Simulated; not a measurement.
# PrSe2Na, r2SCAN: a self-consistent calculation at fixed positions

Program: an electronic-structure code (development build), plane waves with its own PAW datasets. The cell is a known structure type with other elements put in, at an estimated volume. It was generated, and needn't be a real material.

## Input

Lengths are in Å, energies in eV and positions fractional. Keys for the starting density, mixing and convergence are left out.

```yaml
crystal:
  lattice:
    - [4.155812, 0.0, 0.0]
    - [-2.077906, 3.59904, 0.0]
    - [-2.077906, 1.199677, 6.992821]
  atoms:
    - { symbol: Pr, position: [0.0, 0.0, 0.0] }
    - { symbol: Se, position: [0.25731, 0.74269, 0.77193] }
    - { symbol: Se, position: [0.74269, 0.25731, 0.22807] }
    - { symbol: Na, position: [0.5, 0.5, 0.5] }
kpoints:
  mp_grid: { grid: [5, 5, 3], shift: [0.5, 0.5, 0.0] }
magnetization:
  spin_polarized: false
scf:
  occupations: { method: fermi_dirac, width: 0.0448 }
  lower_state_search: standard
hamiltonian:
  pseudopotentials: { kind: paw }
  xc: r2scan
basis:
  ecutwfc: 500
```

## Result

- Free energy: -19399.7359 eV per cell, -4849.9340 eV per atom (its zero depends on the PAW datasets)
- Energy extrapolated to zero smearing: -19399.6930 eV per cell
- Valence electrons: 54
- k-points at the start of the run: 24
- Spin: not polarised

Electrons near each atom are the smooth valence density's integral over a sphere (radii in Å: Pr 1.40, Se 1.40, Na 1.40). The spheres may overlap, only waves up to 11 Å⁻¹ are summed, and the values aren't ionic charges.

| Atom | Electrons |
|---|---|
| Pr 1 | 10.41 |
| Se 2 | 15.17 |
| Se 3 | 15.17 |
| Na 4 | 8.23 |

Long-wave Fourier components of the smooth valence density, as its integral over the cell times exp(-iG·r), in electrons:

| h k l | d, Å | Re | Im |
|---|---|---|---|
| 0 0 1 | 6.993 | 6.57 | 0.00 |
| 1 0 0 | 3.547 | -1.34 | 0.00 |
| 1 -1 -1 | 3.547 | -1.34 | 0.00 |
| 0 1 0 | 3.547 | -1.34 | 0.00 |
| 0 0 2 | 3.496 | -9.30 | 0.00 |
| 1 0 -1 | 3.404 | -10.1 | 0.00 |
| 1 -1 0 | 3.404 | -10.1 | 0.00 |
| 0 1 1 | 3.404 | -10.1 | 0.00 |
| 1 0 1 | 2.967 | 33.5 | 0.00 |
| 1 -1 -2 | 2.967 | 33.5 | 0.00 |
| 0 1 -1 | 2.967 | 33.5 | 0.00 |
| 1 0 -2 | 2.732 | -6.22 | 0.00 |
| 1 -1 1 | 2.732 | -6.22 | 0.00 |
| 0 1 2 | 2.732 | -6.22 | 0.00 |

This state isn't known to be the ground state.
